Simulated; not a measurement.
# LuSe6Li2, a composed functional: a self-consistent calculation at fixed positions

Program: an electronic-structure code (development build), plane waves with its own PAW datasets. The cell is a known structure type with other elements put in, then strained and with its atoms displaced. It was generated, and needn't be a real material.

## Input

Lengths are in Å, energies in eV and positions fractional. Keys for the starting density, mixing and convergence are left out.

```yaml
crystal:
  lattice:
    - [3.201889, 5.351779, 0.069844]
    - [-3.25564, 5.382813, 0.108486]
    - [-0.036192, 0.096431, 5.862528]
  atoms:
    - { symbol: Lu, position: [0.01648, 0.982935, 0.075178] }
    - { symbol: Se, position: [0.684753, 0.331137, 0.266859] }
    - { symbol: Se, position: [0.976138, 0.642786, 0.26243] }
    - { symbol: Se, position: [0.354123, 0.983861, 0.298027] }
    - { symbol: Se, position: [0.004464, 0.342575, 0.749339] }
    - { symbol: Se, position: [0.360874, 0.639132, 0.726853] }
    - { symbol: Se, position: [0.668578, 0.95438, 0.727494] }
    - { symbol: Li, position: [0.266116, 0.344943, 0.537547] }
    - { symbol: Li, position: [0.639887, 0.701016, 0.514958] }
kpoints:
  mp_grid: { grid: [3, 3, 3], shift: [0.5, 0.5, 0.0] }
magnetization:
  spin_polarized: false
scf:
  occupations: { method: fermi_dirac }
  lower_state_search: "off"
hamiltonian:
  pseudopotentials: { kind: paw }
  xc: { exchange: r2scan, correlation: pbesol }
basis:
  ecutwfc: 500
```

## Result

- Free energy: -48072.2569 eV per cell, -5341.3619 eV per atom (its zero depends on the PAW datasets)
- Energy extrapolated to zero smearing: -48072.1043 eV per cell
- Valence electrons: 127
- k-points at the start of the run: 14
- Spin: not polarised

Electrons near each atom are the smooth valence density's integral over a sphere (radii in Å: Lu 1.40, Se 1.40, Li 1.40). The spheres may overlap, only waves up to 11 Å⁻¹ are summed, and the values aren't ionic charges.

| Atom | Electrons |
|---|---|
| Lu 1 | 23.10 |
| Se 2 | 14.91 |
| Se 3 | 14.99 |
| Se 4 | 15.03 |
| Se 5 | 14.86 |
| Se 6 | 14.79 |
| Se 7 | 14.79 |
| Li 8 | 3.46 |
| Li 9 | 3.75 |

Long-wave Fourier components of the smooth valence density, as its integral over the cell times exp(-iG·r), in electrons:

| h k l | d, Å | Re | Im |
|---|---|---|---|
| 0 0 1 | 5.860 | 3.73 | -8.82 |
| 0 1 0 | 5.556 | 14.6 | 5.81 |
| 1 0 0 | 5.509 | 17.7 | 2.11 |
| 1 1 0 | 5.365 | 10.7 | -5.93 |
| 0 1 1 | 4.088 | 15.2 | -10.7 |
| 1 0 1 | 4.027 | 25.2 | -10.7 |
| 1 1 1 | 4.024 | 19.8 | -8.08 |
| 1 0 -1 | 4.000 | 20.6 | 10.8 |
| 0 1 -1 | 3.978 | 17.5 | 9.93 |
| 1 1 -1 | 3.894 | 22.4 | 12.0 |
| 1 -1 0 | 3.228 | -9.82 | 2.75 |
| 1 2 0 | 3.141 | -12.1 | -4.38 |
| 2 1 0 | 3.116 | -12.5 | -0.98 |
| 0 0 2 | 2.930 | -47.7 | -11.2 |

This state isn't known to be the ground state.
